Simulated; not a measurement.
# CoNbSn, PBE: a self-consistent calculation at fixed positions

Program: an electronic-structure code (development build), plane waves with its own PAW datasets. The cell is strained, with displaced atoms. It was generated, and needn't be a real material.

## Input

Lengths are in Å, energies in eV and positions fractional. Keys for the starting density, mixing and convergence are left out.

```yaml
crystal:
  lattice:
    - [0.022324, 2.903336, 3.013425]
    - [2.922574, 0.024938, 3.010811]
    - [2.879672, 2.857819, 0.06784]
  atoms:
    - { symbol: Co, position: [0.500556, 0.478383, 0.513158] }
    - { symbol: Nb, position: [0.003967, 0.005487, 0.003533] }
    - { symbol: Sn, position: [0.244458, 0.259736, 0.260019] }
kpoints:
  mp_grid: { grid: [5, 5, 5], shift: [0.5, 0.5, 0.0] }
magnetization:
  spin_polarized: false
scf:
  occupations: { method: fermi_dirac }
  lower_state_search: "off"
hamiltonian:
  pseudopotentials: { kind: paw }
  xc: pbe
basis:
  ecutwfc: 420
```

## Result

- Free energy: -15699.7365 eV per cell, -5233.2455 eV per atom (its zero depends on the PAW datasets)
- Energy extrapolated to zero smearing: -15699.6845 eV per cell
- Valence electrons: 44
- k-points at the start of the run: 63
- Spin: not polarised

Electrons near each atom are the smooth valence density's integral over a sphere (radii in Å: Co 1.39, Nb 1.40, Sn 1.40). The spheres may overlap, only waves up to 11 Å⁻¹ are summed, and the values aren't ionic charges.

| Atom | Electrons |
|---|---|
| Co 1 | 16.94 |
| Nb 2 | 11.61 |
| Sn 3 | 13.17 |

Long-wave Fourier components of the smooth valence density, as the integral over the cell of the density times exp(-iG·r), in electrons:

| h k l | d, Å | Re | Im |
|---|---|---|---|
| 1 1 1 | 3.404 | -4.92 | 7.68 |
| 1 0 0 | 3.371 | -5.41 | -9.09 |
| 0 1 0 | 3.367 | -6.16 | -11.0 |
| 0 0 1 | 3.302 | -6.27 | -7.84 |
| 1 1 0 | 2.977 | 11.0 | 1.48 |
| 0 1 1 | 2.889 | 11.0 | 1.29 |
| 1 0 1 | 2.867 | 10.8 | -1.14 |
| 1 2 1 | 2.097 | 19.3 | 0.54 |
| 2 1 1 | 2.091 | 19.4 | -0.28 |
| 1 0 -1 | 2.051 | 19.0 | 1.30 |
| 1 -1 0 | 2.043 | 18.8 | -0.80 |
| 0 1 -1 | 2.041 | 18.7 | 2.08 |
| 1 1 2 | 2.028 | 18.7 | -1.53 |
| 2 2 1 | 1.806 | -6.04 | -6.38 |

This state isn't known to be the ground state. Spin polarisation was switched off, and a magnetic state may lie much lower.
